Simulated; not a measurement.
# Si2Au2Sr, r2SCAN: a self-consistent calculation at fixed positions

Program: an electronic-structure code (development build), plane waves with its own PAW datasets. The cell is a known structure type with other elements put in, then strained and with its atoms displaced. It was generated, and needn't be a real material.

## Input

Lengths are in Å, energies in eV and positions fractional. Keys for the starting density, mixing and convergence are left out.

```yaml
crystal:
  lattice:
    - [-0.124769, 4.396722, 0.057048]
    - [4.390998, -0.124769, 0.08329]
    - [2.03347, 2.067728, -5.352307]
  atoms:
    - { symbol: Si, position: [0.360497, 0.417952, 0.25669] }
    - { symbol: Si, position: [0.599957, 0.590153, 0.800116] }
    - { symbol: Au, position: [0.794277, 0.259335, 0.466593] }
    - { symbol: Au, position: [0.257992, 0.756755, 0.477461] }
    - { symbol: Sr, position: [0.994163, 0.894924, 0.048351] }
kpoints:
  mp_grid: { grid: [5, 5, 4], shift: [0.5, 0.0, 0.5] }
magnetization:
  spin_polarized: false
scf:
  occupations: { method: cold, width: 0.0495 }
  lower_state_search: "off"
hamiltonian:
  pseudopotentials: { kind: paw }
  xc: r2scan
basis:
  ecutwfc: 500
```

## Result

- Free energy: -31161.4563 eV per cell, -6232.2913 eV per atom (its zero depends on the PAW datasets)
- Energy extrapolated to zero smearing: -31161.4563 eV per cell
- Valence electrons: 56
- k-points at the start of the run: 50
- Spin: not polarised

Electrons near each atom are the smooth valence density's integral over a sphere (radii in Å: Si 1.40, Au 1.40, Sr 1.40). The spheres may overlap, only waves up to 11 Å⁻¹ are summed, and the values aren't ionic charges.

| Atom | Electrons |
|---|---|
| Si 1 | 3.77 |
| Si 2 | 3.13 |
| Au 3 | 17.98 |
| Au 4 | 18.01 |
| Sr 5 | 8.12 |

Long-wave Fourier components of the smooth valence density, as the integral over the cell of the density times exp(-iG·r), in electrons:

| h k l | d, Å | Re | Im |
|---|---|---|---|
| 0 0 1 | 5.418 | -24.0 | -8.08 |
| 0 1 0 | 4.119 | 1.21 | 4.01 |
| 1 0 0 | 4.108 | 6.60 | -0.66 |
| 1 0 1 | 4.031 | 0.59 | -1.51 |
| 0 1 1 | 4.010 | 2.63 | 2.57 |
| 1 -1 0 | 3.195 | -18.0 | 0.33 |
| 1 1 1 | 3.016 | -17.2 | 2.49 |
| 0 1 -1 | 2.842 | 4.03 | 3.41 |
| 1 0 -1 | 2.827 | 1.83 | 2.82 |
| 1 -1 1 | 2.762 | 24.6 | -1.99 |
| 1 0 2 | 2.753 | 5.16 | -2.21 |
| 1 -1 -1 | 2.742 | 24.2 | -7.47 |
| 0 1 2 | 2.736 | 6.20 | 0.22 |
| 0 0 2 | 2.709 | 21.7 | 5.56 |

This state isn't known to be the ground state.
